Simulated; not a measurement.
# Ti2Se4, PBE: a self-consistent calculation at fixed positions

Program: an electronic-structure code (development build), plane waves with its own PAW datasets. The cell is a known structure type with other elements put in, at an estimated volume. It was generated, and needn't be a real material.

## Input

Lengths are in Å, energies in eV and positions fractional. Keys for the starting density, mixing and convergence are left out.

```yaml
crystal:
  lattice:
    - [1.64625, 2.851385, 0.0]
    - [-1.64625, 2.851385, 0.0]
    - [0.0, 0.0, 12.979856]
  atoms:
    - { symbol: Ti, position: [0.33333, 0.33334, 0.25] }
    - { symbol: Ti, position: [0.66666, 0.66667, 0.75] }
    - { symbol: Se, position: [0.33333, 0.33334, 0.621] }
    - { symbol: Se, position: [0.66666, 0.66667, 0.121] }
    - { symbol: Se, position: [0.33333, 0.33334, 0.879] }
    - { symbol: Se, position: [0.66667, 0.66667, 0.379] }
kpoints:
  mp_grid: { grid: [6, 6, 2], shift: [0.0, 0.0, 0.0] }
magnetization:
  spin_polarized: false
scf:
  occupations: { method: methfessel_paxton, width: 0.1171 }
  lower_state_search: "off"
hamiltonian:
  pseudopotentials: { kind: paw }
  xc: pbe
basis:
  ecutwfc: 420
```

## Result

- Free energy: -26881.0705 eV per cell, -4480.1784 eV per atom (its zero depends on the PAW datasets)
- Energy extrapolated to zero smearing: -26881.0705 eV per cell
- Valence electrons: 88
- k-points at the start of the run: 14
- Spin: not polarised

Electrons near each atom are the smooth valence density's integral over a sphere (radii in Å: Ti 1.40, Se 1.40). The spheres may overlap, only waves up to 11 Å⁻¹ are summed, and the values aren't ionic charges.

| Atom | Electrons |
|---|---|
| Ti 1 | 11.18 |
| Ti 2 | 11.18 |
| Se 3 | 15.13 |
| Se 4 | 15.13 |
| Se 5 | 15.13 |
| Se 6 | 15.13 |

Long-wave Fourier components of the smooth valence density, as its integral over the cell times exp(-iG·r), in electrons:

| h k l | d, Å | Re | Im |
|---|---|---|---|
| 0 0 2 | 6.490 | -18.1 | 0.00 |
| 0 0 4 | 3.245 | -30.1 | 0.00 |
| 0 1 0 | 2.851 | -28.2 | 0.00 |
| 1 0 0 | 2.851 | -28.2 | 0.00 |
| 1 1 0 | 2.851 | -28.2 | 0.00 |
| 1 1 1 | 2.785 | -12.9 | 0.00 |
| 1 1 -1 | 2.785 | 12.9 | 0.00 |
| 0 1 1 | 2.785 | 12.9 | 0.00 |
| 0 1 -1 | 2.785 | -12.9 | 0.00 |
| 1 0 1 | 2.785 | 12.9 | 0.00 |
| 1 0 -1 | 2.785 | -12.9 | 0.00 |
| 0 1 2 | 2.611 | 5.58 | 0.00 |
| 0 1 -2 | 2.611 | 5.58 | 0.00 |
| 1 0 2 | 2.611 | 5.58 | 0.00 |

This state isn't known to be the ground state.
